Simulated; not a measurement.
# Yb2Ce2Se6, PBE: a self-consistent calculation at fixed positions

Program: an electronic-structure code (development build), plane waves with its own PAW datasets. The cell is strained, with displaced atoms. It was generated, and needn't be a real material.

## Input

Lengths are in Å, energies in eV and positions fractional. Keys for the starting density, mixing and convergence are left out.

```yaml
crystal:
  lattice:
    - [4.065814, 0.02701, 0.008629]
    - [1.989053, -6.52005, 0.01183]
    - [-0.0212, 0.011372, -9.838039]
  atoms:
    - { symbol: Yb, position: [0.999978, 0.011789, 0.020606] }
    - { symbol: Yb, position: [0.930923, 0.984739, 0.500565] }
    - { symbol: Ce, position: [0.773464, 0.501736, 0.758684] }
    - { symbol: Ce, position: [0.262983, 0.507822, 0.232329] }
    - { symbol: Se, position: [0.104357, 0.788384, 0.751542] }
    - { symbol: Se, position: [0.834631, 0.159797, 0.235188] }
    - { symbol: Se, position: [0.330625, 0.275109, 0.922219] }
    - { symbol: Se, position: [0.545611, 0.690546, 0.463689] }
    - { symbol: Se, position: [0.67428, 0.714292, 0.044699] }
    - { symbol: Se, position: [0.38872, 0.310322, 0.572428] }
kpoints:
  mp_grid: { grid: [5, 3, 2], shift: [0.5, 0.5, 0.0] }
magnetization:
  spin_polarized: false
scf:
  occupations: { method: fermi_dirac }
  lower_state_search: "off"
hamiltonian:
  pseudopotentials: { kind: paw }
  xc: pbe
basis:
  ecutwfc: 420
```

## Result

- Free energy: -73571.4085 eV per cell, -7357.1409 eV per atom (its zero depends on the PAW datasets)
- Energy extrapolated to zero smearing: -73571.1105 eV per cell
- Valence electrons: 168
- k-points at the start of the run: 16
- Spin: not polarised

Electrons near each atom are the smooth valence density's integral over a sphere (radii in Å: Yb 1.40, Ce 1.40, Se 1.40). The spheres may overlap, only waves up to 11 Å⁻¹ are summed, and the values aren't ionic charges.

| Atom | Electrons |
|---|---|
| Yb 1 | 22.26 |
| Yb 2 | 22.03 |
| Ce 3 | 9.35 |
| Ce 4 | 9.23 |
| Se 5 | 15.19 |
| Se 6 | 15.32 |
| Se 7 | 15.13 |
| Se 8 | 15.08 |
| Se 9 | 15.12 |
| Se 10 | 15.06 |

Long-wave Fourier components of the smooth valence density, as its integral over the cell times exp(-iG·r), in electrons:

| h k l | d, Å | Re | Im |
|---|---|---|---|
| 0 0 1 | 9.838 | 2.73 | 3.53 |
| 0 1 0 | 6.533 | 19.4 | 2.73 |
| 0 1 -1 | 5.448 | 10.3 | 3.62 |
| 0 1 1 | 5.436 | -2.45 | -12.7 |
| 0 0 2 | 4.919 | 36.9 | -9.25 |
| 0 1 -2 | 3.934 | 29.5 | 8.99 |
| 0 1 2 | 3.925 | 29.3 | 1.17 |
| 1 0 0 | 3.897 | 18.7 | 6.67 |
| 1 1 0 | 3.867 | 34.4 | 15.4 |
| 1 0 -1 | 3.627 | -6.98 | -2.33 |
| 1 0 1 | 3.619 | 29.8 | -2.39 |
| 1 1 -1 | 3.605 | -2.15 | 1.00 |
| 1 1 1 | 3.593 | -20.7 | -20.0 |
| 0 0 3 | 3.279 | -9.79 | -0.29 |

This state isn't known to be the ground state.
